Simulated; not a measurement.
# SnO4Ca2, a composed functional: a self-consistent calculation at fixed positions

Program: an electronic-structure code (development build), plane waves with its own PAW datasets. The cell is a known structure type with other elements put in, then strained and with its atoms displaced. It was generated, and needn't be a real material.

## Input

Lengths are in Å, energies in eV and positions fractional. Keys for the starting density, mixing and convergence are left out.

```yaml
crystal:
  lattice:
    - [0.018655, 3.922744, 0.028224]
    - [3.886293, 0.018655, -0.012555]
    - [1.972631, 1.925388, -6.320155]
  atoms:
    - { symbol: Sn, position: [0.983073, 0.995952, 0.000638] }
    - { symbol: O, position: [0.171252, 0.174037, 0.670346] }
    - { symbol: O, position: [0.84201, 0.843323, 0.322477] }
    - { symbol: O, position: [0.99271, 0.498836, 0.002013] }
    - { symbol: O, position: [0.506079, 0.991129, 0.999075] }
    - { symbol: Ca, position: [0.348658, 0.349395, 0.297754] }
    - { symbol: Ca, position: [0.649791, 0.647227, 0.703077] }
kpoints:
  mp_grid: { grid: [3, 3, 2], shift: [0, 0, 0] }
magnetization:
  spin_polarized: false
scf:
  occupations: { method: cold, width: 0.0222 }
hamiltonian:
  pseudopotentials: { kind: paw }
  xc:
    exchange: pbe
    correlation: pbe
    exx: { coeff: 0.327, omega: 0.292 }
basis:
  ecutwfc: 420
```

## Result

The hybrid ran on the mesh above. Its free energy and density were then corrected to a 5×5×3 mesh, by adding the change that a PBE run showed between the two meshes.

- Free energy: -11940.0382 eV per cell, -1705.7197 eV per atom (its zero depends on the PAW datasets)
- Valence electrons: 58
- k-points at the start of the run: 10
- Spin: not polarised

Electrons near each atom are the smooth valence density's integral over a sphere (radii in Å: Sn 1.40, O 0.95, Ca 1.40). The spheres may overlap, only waves up to 11 Å⁻¹ are summed, and the values aren't ionic charges.

| Atom | Electrons |
|---|---|
| Sn 1 | 13.30 |
| O 2 | 5.69 |
| O 3 | 5.70 |
| O 4 | 5.89 |
| O 5 | 5.89 |
| Ca 6 | 8.34 |
| Ca 7 | 8.32 |

Long-wave Fourier components of the smooth valence density, as the integral over the cell of the density times exp(-iG·r), in electrons:

| h k l | d, Å | Re | Im |
|---|---|---|---|
| 0 0 1 | 6.327 | 13.2 | -0.20 |
| 1 0 0 | 3.762 | 7.00 | 1.18 |
| 1 0 1 | 3.731 | 6.90 | 1.18 |
| 0 1 1 | 3.722 | 7.08 | 0.31 |
| 0 1 0 | 3.708 | 6.84 | 0.11 |
| 0 0 2 | 3.164 | 2.72 | -0.32 |
| 1 0 -1 | 2.893 | 9.06 | 1.99 |
| 0 1 2 | 2.867 | 8.97 | 0.66 |
| 1 0 2 | 2.852 | 8.86 | 0.94 |
| 0 1 -1 | 2.849 | 8.95 | 1.18 |
| 1 1 1 | 2.774 | 17.9 | 0.18 |
| 1 -1 0 | 2.747 | 17.9 | 0.90 |
| 1 1 0 | 2.546 | -8.06 | 0.97 |
| 1 1 2 | 2.535 | -7.44 | 0.77 |

This state isn't known to be the ground state.
